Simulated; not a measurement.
# PdI2Cs2Br4, PBE: a self-consistent calculation at fixed positions

Program: an electronic-structure code (development build), plane waves with its own PAW datasets. The cell is a slab in vacuum. It was generated, and needn't be a real material.

## Input

Lengths are in Å, energies in eV and positions fractional. Keys for the starting density, mixing and convergence are left out.

```yaml
crystal:
  lattice:
    - [7.162473, 0.0, 0.0]
    - [-2.89936, 7.080669, 0.0]
    - [0.0, 0.0, 21.90456242]
  atoms:
    - { symbol: Pd, position: [0.597529, 0.450488, 0.62123737] }
    - { symbol: I, position: [0.257172, 0.749209, 0.42662054] }
    - { symbol: I, position: [0.37229, 0.586717, 0.49718169] }
    - { symbol: Cs, position: [0.941864, 0.088139, 0.54690744] }
    - { symbol: Cs, position: [0.686195, 0.342004, 0.39746011] }
    - { symbol: Br, position: [0.169384, 0.22996, 0.39826302] }
    - { symbol: Br, position: [0.722879, 0.848311, 0.37876263] }
    - { symbol: Br, position: [0.508731, 0.123171, 0.54759481] }
    - { symbol: Br, position: [0.931465, 0.565865, 0.55144455] }
kpoints:
  mp_grid: { grid: [3, 3, 1], shift: [0.5, 0.5, 0.0] }
magnetization:
  spin_polarized: false
scf:
  occupations: { method: fermi_dirac }
hamiltonian:
  pseudopotentials: { kind: paw }
  xc: pbe
basis:
  ecutwfc: 420
efield:
  axis: 3
  dipole_correction: true
```

## Result

- Free energy: -44475.6490 eV per cell, -4941.7388 eV per atom (its zero depends on the PAW datasets)
- Energy extrapolated to zero smearing: -44475.4997 eV per cell
- Valence electrons: 98
- k-points at the start of the run: 5
- Spin: not polarised

Electrons near each atom are the smooth valence density's integral over a sphere (radii in Å: Pd 1.40, I 1.40, Cs 1.40, Br 1.40). The spheres may overlap, only waves up to 11 Å⁻¹ are summed, and the values aren't ionic charges.

| Atom | Electrons |
|---|---|
| Pd 1 | 16.90 |
| I 2 | 15.25 |
| I 3 | 15.26 |
| Cs 4 | 6.69 |
| Cs 5 | 6.68 |
| Br 6 | 5.99 |
| Br 7 | 5.94 |
| Br 8 | 6.02 |
| Br 9 | 6.00 |

Long-wave Fourier components of the smooth valence density, as its integral over the cell times exp(-iG·r), in electrons:

| h k l | d, Å | Re | Im |
|---|---|---|---|
| 0 0 1 | 21.905 | -83.8 | -2.90 |
| 0 0 2 | 10.952 | 48.8 | 4.69 |
| 0 0 3 | 7.301 | -10.5 | -4.94 |
| 0 1 0 | 7.081 | -23.4 | 5.49 |
| 0 1 1 | 6.737 | 27.6 | -16.3 |
| 0 1 -1 | 6.737 | 11.4 | 3.33 |
| 1 0 0 | 6.628 | -19.3 | -4.08 |
| 1 0 1 | 6.344 | 5.41 | 0.90 |
| 1 0 -1 | 6.344 | 25.6 | 13.5 |
| 1 -1 0 | 6.136 | -0.14 | 0.15 |
| 0 1 2 | 5.946 | -23.5 | 21.7 |
| 0 1 -2 | 5.946 | 3.38 | -4.22 |
| 1 -1 1 | 5.909 | 13.7 | 4.43 |
| 1 -1 -1 | 5.909 | -8.80 | -10.9 |

This state isn't known to be the ground state.
